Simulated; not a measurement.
# O6S2Sr6P2, r2SCAN: a self-consistent calculation at fixed positions

Program: an electronic-structure code (development build), plane waves with its own PAW datasets. The cell is a known structure type with other elements put in, at an estimated volume. It was generated, and needn't be a real material.

## Input

Lengths are in Å, energies in eV and positions fractional. Keys for the starting density, mixing and convergence are left out.

```yaml
crystal:
  lattice:
    - [2.767367, 4.793219, 0.0]
    - [-2.767367, 4.793219, 0.0]
    - [0.0, 0.0, 13.586356]
  atoms:
    - { symbol: O, position: [0.5198, 0.5198, 0.25] }
    - { symbol: O, position: [0.4802, 0.0396, 0.75] }
    - { symbol: O, position: [0.9604, 0.5198, 0.25] }
    - { symbol: O, position: [0.4802, 0.4802, 0.75] }
    - { symbol: O, position: [0.5198, 0.9604, 0.25] }
    - { symbol: O, position: [0.0396, 0.4802, 0.75] }
    - { symbol: S, position: [0.3333, 0.3334, 0.75] }
    - { symbol: S, position: [0.6666, 0.6667, 0.25] }
    - { symbol: Sr, position: [0.3333, 0.3334, 0.09766] }
    - { symbol: Sr, position: [0.6666, 0.6667, 0.59766] }
    - { symbol: Sr, position: [0.3333, 0.3334, 0.40234] }
    - { symbol: Sr, position: [0.6667, 0.6667, 0.90234] }
    - { symbol: Sr, position: [0.0, 0.0, 0.25] }
    - { symbol: Sr, position: [0.0, 0.0, 0.75] }
    - { symbol: P, position: [0.0, 0.0, 0.0] }
    - { symbol: P, position: [0.0, 0.0, 0.5] }
kpoints:
  mp_grid: { grid: [4, 4, 2], shift: [0.0, 0.0, 0.5] }
magnetization:
  spin_polarized: false
scf:
  occupations: { method: fermi_dirac }
  lower_state_search: "off"
hamiltonian:
  pseudopotentials: { kind: paw }
  xc: r2scan
basis:
  ecutwfc: 500
```

## Result

- Free energy: -28073.1354 eV per cell, -1754.5710 eV per atom (its zero depends on the PAW datasets)
- Energy extrapolated to zero smearing: -28072.9804 eV per cell
- Valence electrons: 118
- k-points at the start of the run: 16
- Spin: not polarised

Electrons near each atom are the smooth valence density's integral over a sphere (radii in Å: O 0.95, S 1.32, Sr 1.40, P 1.39). The spheres may overlap, only waves up to 11 Å⁻¹ are summed, and the values aren't ionic charges.

| Atom | Electrons |
|---|---|
| O 1 | 6.08 |
| O 2 | 6.08 |
| O 3 | 6.08 |
| O 4 | 6.08 |
| O 5 | 6.08 |
| O 6 | 6.08 |
| S 7 | 10.17 |
| S 8 | 10.17 |
| Sr 9 | 7.96 |
| Sr 10 | 7.96 |
| Sr 11 | 7.96 |
| Sr 12 | 7.96 |
| Sr 13 | 7.99 |
| Sr 14 | 7.99 |
| P 15 | 4.24 |
| P 16 | 4.24 |

Long-wave Fourier components of the smooth valence density, as its integral over the cell times exp(-iG·r), in electrons:

| h k l | d, Å | Re | Im |
|---|---|---|---|
| 0 0 2 | 6.793 | -40.3 | 0.00 |
| 0 1 0 | 4.793 | -7.98 | 0.01 |
| 1 0 0 | 4.793 | -7.98 | 0.00 |
| 1 1 0 | 4.793 | -7.98 | 0.00 |
| 0 1 1 | 4.520 | -0.92 | 0.00 |
| 0 1 -1 | 4.520 | 0.92 | 0.00 |
| 1 0 1 | 4.520 | -0.92 | 0.00 |
| 1 0 -1 | 4.520 | 0.92 | 0.00 |
| 1 1 1 | 4.520 | 0.92 | 0.00 |
| 1 1 -1 | 4.520 | -0.92 | 0.00 |
| 0 1 2 | 3.916 | 3.77 | 0.00 |
| 0 1 -2 | 3.916 | 3.77 | 0.00 |
| 1 0 2 | 3.916 | 3.77 | 0.00 |
| 1 0 -2 | 3.916 | 3.78 | 0.00 |

This state isn't known to be the ground state.
